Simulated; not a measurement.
# Sb4Nb2, a composed functional: a self-consistent calculation at fixed positions

Program: an electronic-structure code (development build), plane waves with its own PAW datasets. The cell matches entry 2009932 of the Crystallography Open Database, at 1.028 times its volume per atom.

## Input

Lengths are in Å, energies in eV and positions fractional. Keys for the starting density, mixing and convergence are left out.

```yaml
crystal:
  lattice:
    - [5.15546763, 1.83150788, 0.0]
    - [5.15546763, -1.83150788, 0.0]
    - [4.19911779, 0.0, -7.26429506]
  atoms:
    - { symbol: Sb, position: [0.4052, 0.4052, 0.8872] }
    - { symbol: Sb, position: [0.5948, 0.5948, 0.1128] }
    - { symbol: Sb, position: [0.8526, 0.8526, 0.5346] }
    - { symbol: Sb, position: [0.1474, 0.1474, 0.4654] }
    - { symbol: Nb, position: [0.1522, 0.1522, 0.8096] }
    - { symbol: Nb, position: [0.8478, 0.8478, 0.1904] }
kpoints:
  mp_grid: { grid: [5, 5, 3], shift: [0.0, 0.0, 0.5] }
magnetization:
  spin_polarized: false
scf:
  occupations: { method: fermi_dirac, width: 0.0679 }
  lower_state_search: "off"
hamiltonian:
  pseudopotentials: { kind: paw }
  xc: { exchange: r2scan, correlation: pbe }
basis:
  ecutwfc: 500
```

## Result

- Free energy: -35123.1439 eV per cell, -5853.8573 eV per atom (its zero depends on the PAW datasets)
- Energy extrapolated to zero smearing: -35123.1391 eV per cell
- Valence electrons: 86
- k-points at the start of the run: 24
- Spin: not polarised

Electrons near each atom are the smooth valence density's integral over a sphere (radii in Å: Sb 1.40, Nb 1.40). The spheres may overlap, only waves up to 11 Å⁻¹ are summed, and the values aren't ionic charges.

| Atom | Electrons |
|---|---|
| Sb 1 | 13.21 |
| Sb 2 | 13.21 |
| Sb 3 | 13.23 |
| Sb 4 | 13.23 |
| Nb 5 | 11.25 |
| Nb 6 | 11.25 |

Long-wave Fourier components of the smooth valence density, as its integral over the cell times exp(-iG·r), in electrons:

| h k l | d, Å | Re | Im |
|---|---|---|---|
| 0 0 1 | 7.264 | 2.56 | 0.00 |
| 1 1 1 | 5.111 | 9.01 | 0.00 |
| 1 1 0 | 4.463 | -4.21 | 0.00 |
| 1 1 2 | 3.945 | 0.18 | 0.00 |
| 0 0 2 | 3.632 | 9.68 | 0.00 |
| 0 1 0 | 3.389 | 4.36 | 0.00 |
| 1 0 0 | 3.389 | 4.36 | 0.00 |
| 0 1 1 | 3.322 | -5.04 | 0.00 |
| 1 0 1 | 3.322 | -5.04 | 0.00 |
| 1 1 -1 | 3.162 | 11.1 | 0.00 |
| 0 1 -1 | 2.869 | -31.2 | 0.00 |
| 1 0 -1 | 2.869 | -31.2 | 0.00 |
| 1 1 3 | 2.794 | -23.8 | 0.00 |
| 0 1 2 | 2.752 | 23.1 | 0.00 |

This state isn't known to be the ground state.
